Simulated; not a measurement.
# NiSnTh, r2SCAN: a self-consistent calculation at fixed positions

Program: an electronic-structure code (development build), plane waves with its own PAW datasets. The cell matches entry 1523357 of the Crystallography Open Database, at 0.985 times its volume per atom.

## Input

Lengths are in Å, energies in eV and positions fractional. Keys for the starting density, mixing and convergence are left out.

```yaml
crystal:
  lattice:
    - [0.0, 3.255903, 3.255903]
    - [3.255903, 0.0, 3.255903]
    - [3.255903, 3.255903, 0.0]
  atoms:
    - { symbol: Ni, position: [0.0, 0.0, 0.0] }
    - { symbol: Sn, position: [0.25, 0.25, 0.25] }
    - { symbol: Th, position: [0.75, 0.75, 0.75] }
kpoints:
  mp_grid: { grid: [5, 5, 5], shift: [0.0, 0.0, 0.0] }
magnetization:
  spin_polarized: false
scf:
  occupations: { method: fermi_dirac }
  lower_state_search: "off"
hamiltonian:
  pseudopotentials: { kind: paw }
  xc: r2scan
basis:
  ecutwfc: 500
```

## Result

- Free energy: -25130.6573 eV per cell, -8376.8858 eV per atom (its zero depends on the PAW datasets)
- Energy extrapolated to zero smearing: -25130.6521 eV per cell
- Valence electrons: 44
- k-points at the start of the run: 10
- Spin: not polarised

Electrons near each atom are the smooth valence density's integral over a sphere (radii in Å: Ni 1.38, Sn 1.40, Th 1.40). The spheres may overlap, only waves up to 11 Å⁻¹ are summed, and the values aren't ionic charges.

| Atom | Electrons |
|---|---|
| Ni 1 | 17.77 |
| Sn 2 | 12.46 |
| Th 3 | 8.60 |

Long-wave Fourier components of the smooth valence density, as the integral over the cell of the density times exp(-iG·r), in electrons:

| h k l | d, Å | Re | Im |
|---|---|---|---|
| 0 0 1 | 3.760 | 15.1 | -4.15 |
| 0 1 0 | 3.760 | 15.1 | -4.15 |
| 1 0 0 | 3.760 | 15.1 | -4.15 |
| 1 1 1 | 3.760 | 15.1 | 4.15 |
| 0 1 1 | 3.256 | 1.00 | 0.00 |
| 1 0 1 | 3.256 | 1.00 | 0.00 |
| 1 1 0 | 3.256 | 1.00 | 0.00 |
| 1 2 1 | 2.302 | 19.7 | 0.00 |
| 2 1 1 | 2.302 | 19.7 | 0.00 |
| 0 1 -1 | 2.302 | 19.7 | 0.00 |
| 1 0 -1 | 2.302 | 19.7 | 0.00 |
| 1 1 2 | 2.302 | 19.7 | 0.00 |
| 1 -1 0 | 2.302 | 19.7 | 0.00 |
| 0 1 2 | 1.963 | 10.2 | 4.12 |

This state isn't known to be the ground state. Spin polarisation was switched off, and a magnetic state may lie much lower.
